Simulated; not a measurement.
# Pb2Au2Ho, a composed functional: a self-consistent calculation at fixed positions

Program: an electronic-structure code (development build), plane waves with its own PAW datasets. The cell is a crystal's, with a point defect. It was generated, and needn't be a real material.

## Input

Lengths are in Å, energies in eV and positions fractional. Keys for the starting density, mixing and convergence are left out.

```yaml
crystal:
  lattice:
    - [-3.399747, -0.085401, 3.427945]
    - [3.507378, 0.008365, 3.535575]
    - [0.093766, 6.743455, -0.077036]
  atoms:
    - { symbol: Pb, position: [0.001806, 0.012058, 0.005234] }
    - { symbol: Pb, position: [0.492633, 0.509885, 0.509082] }
    - { symbol: Au, position: [0.999214, 0.499048, 0.25685] }
    - { symbol: Au, position: [0.50609, 0.999019, 0.754879] }
    - { symbol: Ho, position: [0.991873, 0.000168, 0.494974] }
kpoints:
  mp_grid: { grid: [4, 4, 3], shift: [0.5, 0.5, 0.0] }
magnetization:
  spin_polarized: false
scf:
  occupations: { method: fermi_dirac }
  lower_state_search: "off"
hamiltonian:
  pseudopotentials: { kind: paw }
  xc: { exchange: { rpw86: 0.87, slater: 0.13 }, correlation: pbesol }
basis:
  ecutwfc: 420
```

## Result

- Free energy: -61608.9157 eV per cell, -12321.7831 eV per atom (its zero depends on the PAW datasets)
- Energy extrapolated to zero smearing: -61608.5120 eV per cell
- Valence electrons: 87
- k-points at the start of the run: 24
- Spin: not polarised

Electrons near each atom are the smooth valence density's integral over a sphere (radii in Å: Pb 1.40, Au 1.40, Ho 1.40). The spheres may overlap, only waves up to 11 Å⁻¹ are summed, and the values aren't ionic charges.

| Atom | Electrons |
|---|---|
| Pb 1 | 11.99 |
| Pb 2 | 12.02 |
| Au 3 | 17.83 |
| Au 4 | 17.83 |
| Ho 5 | 18.94 |

Long-wave Fourier components of the smooth valence density, as its integral over the cell times exp(-iG·r), in electrons:

| h k l | d, Å | Re | Im |
|---|---|---|---|
| 0 0 1 | 6.740 | -18.9 | -0.29 |
| 0 1 0 | 4.980 | 17.3 | -0.16 |
| 1 0 0 | 4.825 | 17.1 | 0.93 |
| 0 1 1 | 4.012 | 3.86 | 26.1 |
| 0 1 -1 | 3.998 | 4.31 | -28.6 |
| 1 0 -1 | 3.991 | 2.44 | 29.5 |
| 1 0 1 | 3.859 | 1.39 | -29.9 |
| 1 1 0 | 3.480 | 5.69 | 0.14 |
| 1 -1 0 | 3.451 | 5.62 | 2.83 |
| 0 0 2 | 3.370 | 5.51 | 1.31 |
| 1 1 -1 | 3.122 | -13.2 | -0.96 |
| 1 -1 -1 | 3.107 | -13.1 | -0.78 |
| 1 1 1 | 3.063 | -14.0 | -1.47 |
| 1 -1 1 | 3.038 | -13.9 | -1.28 |

This state isn't known to be the ground state.
